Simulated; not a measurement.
# Cd2Br2S2H2, r2SCAN: a self-consistent calculation at fixed positions

Program: an electronic-structure code (development build), plane waves with its own PAW datasets. The cell is a known structure type with other elements put in, at an estimated volume. It was generated, and needn't be a real material.

## Input

Lengths are in Å, energies in eV and positions fractional. Keys for the starting density, mixing and convergence are left out.

```yaml
crystal:
  lattice:
    - [2.016486, 3.492652, 0.0]
    - [-2.016486, 3.492652, 0.0]
    - [0.0, 0.0, 11.316561]
  atoms:
    - { symbol: Cd, position: [0.3333, 0.3334, 0.0] }
    - { symbol: Cd, position: [0.6666, 0.6667, 0.5] }
    - { symbol: Br, position: [0.3333, 0.3334, 0.337] }
    - { symbol: Br, position: [0.6666, 0.6667, 0.837] }
    - { symbol: S, position: [0.0, 0.0, 0.1] }
    - { symbol: S, position: [0.0, 0.0, 0.6] }
    - { symbol: H, position: [0.0, 0.0, 0.0] }
    - { symbol: H, position: [0.0, 0.0, 0.5] }
kpoints:
  mp_grid: { grid: [5, 5, 2], shift: [0.0, 0.0, 0.5] }
magnetization:
  spin_polarized: false
scf:
  occupations: { method: fermi_dirac }
  lower_state_search: "off"
hamiltonian:
  pseudopotentials: { kind: paw }
  xc: r2scan
basis:
  ecutwfc: 500
```

## Result

- Free energy: -23967.5832 eV per cell, -2995.9479 eV per atom (its zero depends on the PAW datasets)
- Energy extrapolated to zero smearing: -23967.5832 eV per cell
- Valence electrons: 68
- k-points at the start of the run: 15
- Spin: not polarised

Electrons near each atom are the smooth valence density's integral over a sphere (radii in Å: Cd 1.40, Br 1.40, S 1.32, H 0.66). The spheres may overlap, only waves up to 11 Å⁻¹ are summed, and the values aren't ionic charges.

| Atom | Electrons |
|---|---|
| Cd 1 | 18.62 |
| Cd 2 | 18.62 |
| Br 3 | 6.08 |
| Br 4 | 6.08 |
| S 5 | 5.77 |
| S 6 | 5.77 |
| H 7 | 1.04 |
| H 8 | 1.04 |

Long-wave Fourier components of the smooth valence density, as its integral over the cell times exp(-iG·r), in electrons:

| h k l | d, Å | Re | Im |
|---|---|---|---|
| 0 0 2 | 5.658 | 34.5 | 0.68 |
| 0 1 0 | 3.493 | -10.5 | 0.01 |
| 1 0 0 | 3.493 | -10.5 | -0.01 |
| 1 1 0 | 3.493 | -10.5 | 0.00 |
| 0 1 1 | 3.337 | -5.09 | -21.7 |
| 0 1 -1 | 3.337 | 5.07 | -21.7 |
| 1 0 1 | 3.337 | -5.07 | -21.7 |
| 1 0 -1 | 3.337 | 5.09 | -21.7 |
| 1 1 1 | 3.337 | 5.08 | 21.7 |
| 1 1 -1 | 3.337 | -5.08 | 21.7 |
| 0 1 2 | 2.972 | -9.08 | -7.42 |
| 0 1 -2 | 2.972 | -9.08 | 7.43 |
| 1 0 2 | 2.972 | -9.08 | -7.43 |
| 1 0 -2 | 2.972 | -9.08 | 7.42 |

This state isn't known to be the ground state.
